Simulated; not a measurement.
# Ni4Ti4O12, PBE: a self-consistent calculation at fixed positions

Program: an electronic-structure code (development build), plane waves with its own PAW datasets. The cell is a slab in vacuum. It was generated, and needn't be a real material.

## Input

Lengths are in Å, energies in eV and positions fractional. Keys for the starting density, mixing and convergence are left out.

```yaml
crystal:
  lattice:
    - [5.099529, 0.0, 0.0]
    - [0.031562, 5.502797, 0.0]
    - [0.0, 0.0, 15.531172]
  atoms:
    - { symbol: Ni, position: [0.800679, 0.446133, 0.215988] }
    - { symbol: Ni, position: [0.311263, 0.858113, 0.458026] }
    - { symbol: Ni, position: [0.807211, 0.074297, 0.074839] }
    - { symbol: Ni, position: [0.303236, 0.512475, 0.315281] }
    - { symbol: Ti, position: [0.28197, 0.569108, 0.074905] }
    - { symbol: Ti, position: [0.807438, 0.001596, 0.315558] }
    - { symbol: Ti, position: [0.302957, 0.949172, 0.217233] }
    - { symbol: Ti, position: [0.818641, 0.383213, 0.452663] }
    - { symbol: O, position: [0.164725, 0.922883, 0.107487] }
    - { symbol: O, position: [0.672262, 0.329567, 0.342388] }
    - { symbol: O, position: [0.610416, 0.784307, 0.025428] }
    - { symbol: O, position: [0.121204, 0.210071, 0.265397] }
    - { symbol: O, position: [0.636636, 0.105799, 0.195278] }
    - { symbol: O, position: [0.151866, 0.507941, 0.43448] }
    - { symbol: O, position: [0.444145, 0.609277, 0.188197] }
    - { symbol: O, position: [0.956857, 0.031602, 0.429158] }
    - { symbol: O, position: [0.483105, 0.312178, 0.027922] }
    - { symbol: O, position: [0.010544, 0.757187, 0.271665] }
    - { symbol: O, position: [0.960566, 0.44489, 0.096787] }
    - { symbol: O, position: [0.48346, 0.874984, 0.337738] }
kpoints:
  mp_grid: { grid: [4, 3, 1], shift: [0.5, 0.5, 0.0] }
magnetization:
  spin_polarized: false
scf:
  occupations: { method: fermi_dirac }
  lower_state_search: "off"
hamiltonian:
  pseudopotentials: { kind: paw }
  xc: pbe
basis:
  ecutwfc: 420
```

## Result

- Free energy: -40166.0985 eV per cell, -2008.3049 eV per atom (its zero depends on the PAW datasets)
- Energy extrapolated to zero smearing: -40165.6987 eV per cell
- Valence electrons: 192
- k-points at the start of the run: 6
- Spin: not polarised

Electrons near each atom are the smooth valence density's integral over a sphere (radii in Å: Ni 1.38, Ti 1.40, O 0.95). The spheres may overlap, only waves up to 11 Å⁻¹ are summed, and the values aren't ionic charges.

| Atom | Electrons |
|---|---|
| Ni 1 | 17.47 |
| Ni 2 | 17.21 |
| Ni 3 | 17.24 |
| Ni 4 | 17.53 |
| Ti 5 | 11.70 |
| Ti 6 | 12.22 |
| Ti 7 | 12.07 |
| Ti 8 | 11.28 |
| O 9 | 5.66 |
| O 10 | 5.70 |
| O 11 | 5.37 |
| O 12 | 5.70 |
| O 13 | 5.67 |
| O 14 | 5.61 |
| O 15 | 5.67 |
| O 16 | 5.63 |
| O 17 | 5.47 |
| O 18 | 5.74 |
| O 19 | 5.62 |
| O 20 | 5.71 |

Long-wave Fourier components of the smooth valence density, as the integral over the cell of the density times exp(-iG·r), in electrons:

| h k l | d, Å | Re | Im |
|---|---|---|---|
| 0 0 1 | 15.531 | -0.54 | -124 |
| 0 0 2 | 7.766 | -7.30 | 0.69 |
| 0 1 0 | 5.503 | -1.99 | 1.30 |
| 0 1 1 | 5.187 | -0.65 | -2.07 |
| 0 1 -1 | 5.187 | 2.67 | -13.4 |
| 0 0 3 | 5.177 | 3.43 | -27.4 |
| 1 0 0 | 5.099 | 1.20 | -1.80 |
| 1 0 1 | 4.845 | -4.15 | 14.2 |
| 1 0 -1 | 4.845 | -4.55 | 19.4 |
| 0 1 2 | 4.490 | 6.75 | 1.64 |
| 0 1 -2 | 4.490 | 16.4 | 8.02 |
| 1 0 2 | 4.263 | 11.5 | -6.27 |
| 1 0 -2 | 4.263 | -12.8 | 0.15 |
| 0 0 4 | 3.883 | 18.7 | -11.0 |

This state isn't known to be the ground state. Spin polarisation was switched off, and a magnetic state may lie much lower.
